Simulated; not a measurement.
# Sc2P2O8, LDA: a self-consistent calculation at fixed positions

Program: an electronic-structure code (development build), plane waves with its own PAW datasets. The cell matches entry 9001949 of the Crystallography Open Database, at 1.032 times its volume per atom.

## Input

Lengths are in Å, energies in eV and positions fractional. Keys for the starting density, mixing and convergence are left out.

```yaml
crystal:
  lattice:
    - [-3.32985416, 3.32985416, 2.93415287]
    - [3.32985416, -3.32985416, 2.93415287]
    - [3.32985416, 3.32985416, -2.93415287]
  atoms:
    - { symbol: Sc, position: [0.875, 0.125, 0.75] }
    - { symbol: Sc, position: [0.125, 0.875, 0.25] }
    - { symbol: P, position: [0.625, 0.375, 0.25] }
    - { symbol: P, position: [0.375, 0.625, 0.75] }
    - { symbol: O, position: [0.2767, 0.2067, 0.07] }
    - { symbol: O, position: [0.2067, 0.6367, 0.93] }
    - { symbol: O, position: [0.6367, 0.2067, 0.43] }
    - { symbol: O, position: [0.2067, 0.2767, 0.57] }
    - { symbol: O, position: [0.7233, 0.7933, 0.93] }
    - { symbol: O, position: [0.7933, 0.7233, 0.43] }
    - { symbol: O, position: [0.3633, 0.7933, 0.57] }
    - { symbol: O, position: [0.7933, 0.3633, 0.07] }
kpoints:
  mp_grid: { grid: [4, 4, 4], shift: [0.5, 0.5, 0.5] }
magnetization:
  spin_polarized: false
scf:
  occupations: { method: fermi_dirac }
  lower_state_search: "off"
hamiltonian:
  pseudopotentials: { kind: paw }
  xc: lda
basis:
  ecutwfc: 420
```

## Result

- Free energy: -10087.9421 eV per cell, -840.6618 eV per atom (its zero depends on the PAW datasets)
- Energy extrapolated to zero smearing: -10087.9421 eV per cell
- Valence electrons: 80
- k-points at the start of the run: 11
- Spin: not polarised

Electrons near each atom are the smooth valence density's integral over a sphere (radii in Å: Sc 1.40, P 1.39, O 0.95). The spheres may overlap, only waves up to 11 Å⁻¹ are summed, and the values aren't ionic charges.

| Atom | Electrons |
|---|---|
| Sc 1 | 9.69 |
| Sc 2 | 9.69 |
| P 3 | 9.49 |
| P 4 | 9.49 |
| O 5 | 5.87 |
| O 6 | 5.87 |
| O 7 | 5.87 |
| O 8 | 5.87 |
| O 9 | 5.87 |
| O 10 | 5.87 |
| O 11 | 5.87 |
| O 12 | 5.87 |

Long-wave Fourier components of the smooth valence density, as its integral over the cell times exp(-iG·r), in electrons:

| h k l | d, Å | Re | Im |
|---|---|---|---|
| 0 1 0 | 4.403 | 4.40 | 0.00 |
| 0 1 -1 | 4.403 | -4.40 | 0.00 |
| 1 0 0 | 4.403 | 4.40 | 0.00 |
| 1 0 -1 | 4.403 | 4.40 | 0.00 |
| 1 -1 1 | 3.330 | -24.0 | 0.00 |
| 1 -1 -1 | 3.330 | 24.0 | 0.00 |
| 2 -1 0 | 2.656 | 3.22 | 0.00 |
| 2 -1 -1 | 2.656 | -3.22 | 0.00 |
| 0 1 1 | 2.656 | -3.22 | 0.00 |
| 0 1 -2 | 2.656 | 3.22 | 0.00 |
| 1 0 1 | 2.656 | 3.22 | 0.00 |
| 1 0 -2 | 2.656 | 3.22 | 0.00 |
| 1 -2 0 | 2.656 | 3.22 | 0.00 |
| 1 -2 1 | 2.656 | 3.22 | 0.00 |

This state isn't known to be the ground state.
